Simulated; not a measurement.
# SrZrO3, r2SCAN: a self-consistent calculation at fixed positions

Program: an electronic-structure code (development build), plane waves with its own PAW datasets. The cell matches entry 1010424 of the Crystallography Open Database, at 1.009 times its volume per atom.

## Input

Lengths are in Å, energies in eV and positions fractional. Keys for the starting density, mixing and convergence are left out.

```yaml
crystal:
  lattice:
    - [4.101229, 0.0, 0.0]
    - [0.0, 4.101229, 0.0]
    - [0.0, 0.0, 4.101229]
  atoms:
    - { symbol: Sr, position: [0.5, 0.5, 0.5] }
    - { symbol: Zr, position: [0.0, 0.0, 0.0] }
    - { symbol: O, position: [0.5, 0.0, 0.0] }
    - { symbol: O, position: [0.0, 0.5, 0.0] }
    - { symbol: O, position: [0.0, 0.0, 0.5] }
kpoints:
  mp_grid: { grid: [5, 5, 5], shift: [0.5, 0.5, 0.5] }
magnetization:
  spin_polarized: false
scf:
  occupations: { method: fermi_dirac }
  lower_state_search: "off"
hamiltonian:
  pseudopotentials: { kind: paw }
  xc: r2scan
basis:
  ecutwfc: 500
```

## Result

- Free energy: -9465.7715 eV per cell, -1893.1543 eV per atom (its zero depends on the PAW datasets)
- Energy extrapolated to zero smearing: -9465.7715 eV per cell
- Valence electrons: 40
- k-points at the start of the run: 10
- Spin: not polarised

Electrons near each atom are the smooth valence density's integral over a sphere (radii in Å: Sr 1.40, Zr 1.40, O 0.95). The spheres may overlap, only waves up to 11 Å⁻¹ are summed, and the values aren't ionic charges.

| Atom | Electrons |
|---|---|
| Sr 1 | 7.96 |
| Zr 2 | 10.67 |
| O 3 | 5.80 |
| O 4 | 5.80 |
| O 5 | 5.80 |

Long-wave Fourier components of the smooth valence density, as its integral over the cell times exp(-iG·r), in electrons:

| h k l | d, Å | Re | Im |
|---|---|---|---|
| 0 0 1 | 4.101 | 6.86 | 0.00 |
| 0 1 0 | 4.101 | 6.86 | 0.00 |
| 1 0 0 | 4.101 | 6.86 | 0.00 |
| 0 1 1 | 2.900 | 5.58 | 0.00 |
| 0 1 -1 | 2.900 | 5.58 | 0.00 |
| 1 0 1 | 2.900 | 5.58 | 0.00 |
| 1 0 -1 | 2.900 | 5.58 | 0.00 |
| 1 1 0 | 2.900 | 5.58 | 0.00 |
| 1 -1 0 | 2.900 | 5.58 | 0.00 |
| 1 1 1 | 2.368 | -10.3 | 0.00 |
| 1 1 -1 | 2.368 | -10.3 | 0.00 |
| 1 -1 1 | 2.368 | -10.3 | 0.00 |
| 1 -1 -1 | 2.368 | -10.3 | 0.00 |
| 0 0 2 | 2.051 | 15.4 | 0.00 |

This state isn't known to be the ground state.
